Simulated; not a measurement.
# Pd4Sb4Te4, RPBE: a self-consistent calculation at fixed positions

Program: an electronic-structure code (development build), plane waves with its own PAW datasets. The cell is a slab in vacuum. It was generated, and needn't be a real material.

## Input

Lengths are in Å, energies in eV and positions fractional. Keys for the starting density, mixing and convergence are left out.

```yaml
crystal:
  lattice:
    - [6.269482, 0.0, 0.0]
    - [0.226974, -6.353723, 0.0]
    - [0.0, 0.0, 16.769205]
  atoms:
    - { symbol: Pd, position: [0.998506, 0.032252, 0.158655], spin: 1.0 }
    - { symbol: Pd, position: [0.996651, 0.516933, 0.354439], spin: 1.0 }
    - { symbol: Pd, position: [0.520618, 0.528601, 0.167996], spin: 1.0 }
    - { symbol: Pd, position: [0.49562, 0.038367, 0.348303], spin: 1.0 }
    - { symbol: Sb, position: [0.655414, 0.643113, 0.015138] }
    - { symbol: Sb, position: [0.373255, 0.868678, 0.213865] }
    - { symbol: Sb, position: [0.88944, 0.144355, 0.311726] }
    - { symbol: Sb, position: [0.135426, 0.382965, 0.120326] }
    - { symbol: Te, position: [0.379805, 0.389948, 0.297311] }
    - { symbol: Te, position: [0.629129, 0.120737, 0.106298] }
    - { symbol: Te, position: [0.13219, 0.878226, 0.016041] }
    - { symbol: Te, position: [0.878403, 0.641584, 0.200669] }
kpoints:
  mp_grid: { grid: [3, 3, 1], shift: [0.5, 0.0, 0.0] }
magnetization:
  spin_polarized: true
scf:
  occupations: { method: fermi_dirac }
hamiltonian:
  pseudopotentials: { kind: paw }
  xc: rpbe
basis:
  ecutwfc: 420
```

## Result

- Free energy: -81848.2981 eV per cell, -6820.6915 eV per atom (its zero depends on the PAW datasets)
- Energy extrapolated to zero smearing: -81848.1885 eV per cell
- Valence electrons: 196
- k-points at the start of the run: 5
- Spin: collinear, with every site's spin moment under 0.01 μB

Electrons near each atom are the smooth valence density's integral over a sphere (radii in Å: Pd 1.40, Sb 1.40, Te 1.40). The spheres may overlap, only waves up to 11 Å⁻¹ are summed, and the values aren't ionic charges.

| Atom | Electrons |
|---|---|
| Pd 1 | 17.60 |
| Pd 2 | 17.18 |
| Pd 3 | 17.72 |
| Pd 4 | 17.31 |
| Sb 5 | 12.83 |
| Sb 6 | 13.17 |
| Sb 7 | 13.02 |
| Sb 8 | 13.16 |
| Te 9 | 14.20 |
| Te 10 | 14.11 |
| Te 11 | 13.97 |
| Te 12 | 14.28 |

Long-wave Fourier components of the smooth valence density, as the integral over the cell of the density times exp(-iG·r), in electrons:

| h k l | d, Å | Re | Im |
|---|---|---|---|
| 0 0 1 | 16.769 | 48.4 | -139 |
| 0 0 2 | 8.385 | -39.8 | -27.9 |
| 0 1 0 | 6.354 | -0.61 | 0.18 |
| 1 0 0 | 6.266 | 2.10 | 1.99 |
| 0 1 1 | 5.941 | -6.41 | 21.4 |
| 0 1 -1 | 5.941 | 14.0 | 15.2 |
| 1 0 1 | 5.869 | 1.50 | 3.11 |
| 1 0 -1 | 5.869 | 1.31 | 2.54 |
| 0 0 3 | 5.590 | 12.9 | -10.5 |
| 0 1 2 | 5.064 | 15.6 | 12.3 |
| 0 1 -2 | 5.064 | -3.12 | 15.0 |
| 1 0 2 | 5.019 | 7.01 | 2.53 |
| 1 0 -2 | 5.019 | 1.28 | 4.11 |
| 1 1 0 | 4.543 | -1.89 | -1.24 |

This state isn't known to be the ground state.
